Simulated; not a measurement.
# Cs2F5TePb2, r2SCAN: a self-consistent calculation at fixed positions

Program: an electronic-structure code (development build), plane waves with its own PAW datasets. The cell is a crystal's, with a point defect. It was generated, and needn't be a real material.

## Input

Lengths are in Å, energies in eV and positions fractional. Keys for the starting density, mixing and convergence are left out.

```yaml
crystal:
  lattice:
    - [10.04435, -0.052589, 0.02125]
    - [-0.026294, 5.090195, 0.012067]
    - [0.010625, 0.012067, 5.045876]
  atoms:
    - { symbol: Cs, position: [0.253031, 0.490121, 0.489751] }
    - { symbol: Cs, position: [0.752463, 0.493274, 0.495297] }
    - { symbol: F, position: [0.245946, 0.992509, 0.014317] }
    - { symbol: F, position: [0.748818, 0.009768, 0.000309] }
    - { symbol: F, position: [0.996168, 0.498872, 0.008504] }
    - { symbol: Te, position: [0.501643, 0.506181, 0.992001] }
    - { symbol: F, position: [0.999703, 0.996866, 0.494013] }
    - { symbol: F, position: [0.493658, 0.999941, 0.499307] }
    - { symbol: Pb, position: [0.992986, 0.00067, 0.990335] }
    - { symbol: Pb, position: [0.492112, 0.983653, 0.998312] }
kpoints:
  mp_grid: { grid: [2, 4, 4], shift: [0.0, 0.0, 0.5] }
magnetization:
  spin_polarized: false
scf:
  occupations: { method: fermi_dirac, width: 0.0279 }
  lower_state_search: "off"
hamiltonian:
  pseudopotentials: { kind: paw }
  xc: r2scan
basis:
  ecutwfc: 500
```

## Result

- Free energy: -46263.0577 eV per cell, -4626.3058 eV per atom (its zero depends on the PAW datasets)
- Energy extrapolated to zero smearing: -46263.0553 eV per cell
- Valence electrons: 97
- k-points at the start of the run: 16
- Spin: not polarised

Electrons near each atom are the smooth valence density's integral over a sphere (radii in Å: Cs 1.40, F 0.96, Te 1.40, Pb 1.40). The spheres may overlap, only waves up to 11 Å⁻¹ are summed, and the values aren't ionic charges.

| Atom | Electrons |
|---|---|
| Cs 1 | 6.68 |
| Cs 2 | 6.68 |
| F 3 | 6.67 |
| F 4 | 6.67 |
| F 5 | 6.67 |
| Te 6 | 14.46 |
| F 7 | 6.67 |
| F 8 | 6.67 |
| Pb 9 | 11.70 |
| Pb 10 | 12.05 |

Long-wave Fourier components of the smooth valence density, as its integral over the cell times exp(-iG·r), in electrons:

| h k l | d, Å | Re | Im |
|---|---|---|---|
| 1 0 0 | 10.044 | -8.11 | -0.01 |
| 0 1 0 | 5.090 | 16.2 | 0.95 |
| 0 0 1 | 5.046 | 29.2 | -0.38 |
| 2 0 0 | 5.022 | 29.2 | 2.54 |
| 1 -1 0 | 4.559 | 5.62 | 0.89 |
| 1 1 0 | 4.521 | 6.88 | -2.07 |
| 1 0 1 | 4.516 | -6.61 | -0.20 |
| 1 0 -1 | 4.501 | -5.05 | 1.19 |
| 2 -1 0 | 3.594 | 8.47 | -0.51 |
| 0 1 1 | 3.592 | 8.41 | 1.43 |
| 0 1 -1 | 3.575 | 8.39 | 1.49 |
| 2 0 1 | 3.567 | 17.9 | 2.02 |
| 2 1 0 | 3.556 | 8.23 | 3.22 |
| 2 0 -1 | 3.552 | 17.9 | -1.00 |

This state isn't known to be the ground state.
